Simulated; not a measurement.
# NaPrO2, PBE: a self-consistent calculation at fixed positions

Program: an electronic-structure code (development build), plane waves with its own PAW datasets. The cell is a crystal's, with a point defect. It was generated, and needn't be a real material.

## Input

Lengths are in Å, energies in eV and positions fractional. Keys for the starting density, mixing and convergence are left out.

```yaml
crystal:
  lattice:
    - [1.760494, 3.049217, 0.002812]
    - [-1.765605, 3.052168, 0.000344]
    - [-1.759868, 1.021348, 5.769703]
  atoms:
    - { symbol: Na, position: [0.501194, 0.01594, 0.503789] }
    - { symbol: Pr, position: [0.009161, 0.994097, 0.000547] }
    - { symbol: O, position: [0.263801, 0.458158, 0.794094] }
    - { symbol: O, position: [0.723376, 0.531678, 0.198905] }
kpoints:
  mp_grid: { grid: [6, 6, 3], shift: [0.0, 0.0, 0.5] }
magnetization:
  spin_polarized: false
scf:
  occupations: { method: fermi_dirac }
  lower_state_search: "off"
hamiltonian:
  pseudopotentials: { kind: paw }
  xc: pbe
basis:
  ecutwfc: 420
```

## Result

- Free energy: -9560.7438 eV per cell, -2390.1859 eV per atom (its zero depends on the PAW datasets)
- Energy extrapolated to zero smearing: -9560.5521 eV per cell
- Valence electrons: 34
- k-points at the start of the run: 56
- Spin: not polarised

Electrons near each atom are the smooth valence density's integral over a sphere (radii in Å: Na 1.40, Pr 1.40, O 0.95). The spheres may overlap, only waves up to 11 Å⁻¹ are summed, and the values aren't ionic charges.

| Atom | Electrons |
|---|---|
| Na 1 | 8.26 |
| Pr 2 | 10.65 |
| O 3 | 5.65 |
| O 4 | 5.66 |

Long-wave Fourier components of the smooth valence density, as its integral over the cell times exp(-iG·r), in electrons:

| h k l | d, Å | Re | Im |
|---|---|---|---|
| 0 0 1 | 5.770 | 5.35 | 0.24 |
| 0 1 1 | 3.008 | -1.57 | 0.98 |
| 1 0 0 | 3.005 | -2.18 | -0.32 |
| 1 1 0 | 3.004 | -1.92 | 0.54 |
| 0 0 2 | 2.885 | 4.60 | -0.68 |
| 0 1 0 | 2.882 | 3.22 | -0.74 |
| 1 1 1 | 2.878 | 3.16 | -1.81 |
| 1 0 -1 | 2.876 | 3.13 | -0.34 |
| 1 0 1 | 2.495 | 17.5 | 0.00 |
| 0 1 2 | 2.495 | 17.6 | -0.22 |
| 1 1 -1 | 2.492 | 17.5 | -0.21 |
| 0 1 -1 | 2.292 | -5.92 | 0.55 |
| 1 1 2 | 2.290 | -5.62 | 0.42 |
| 1 0 -2 | 2.287 | -5.57 | -0.40 |

This state isn't known to be the ground state.
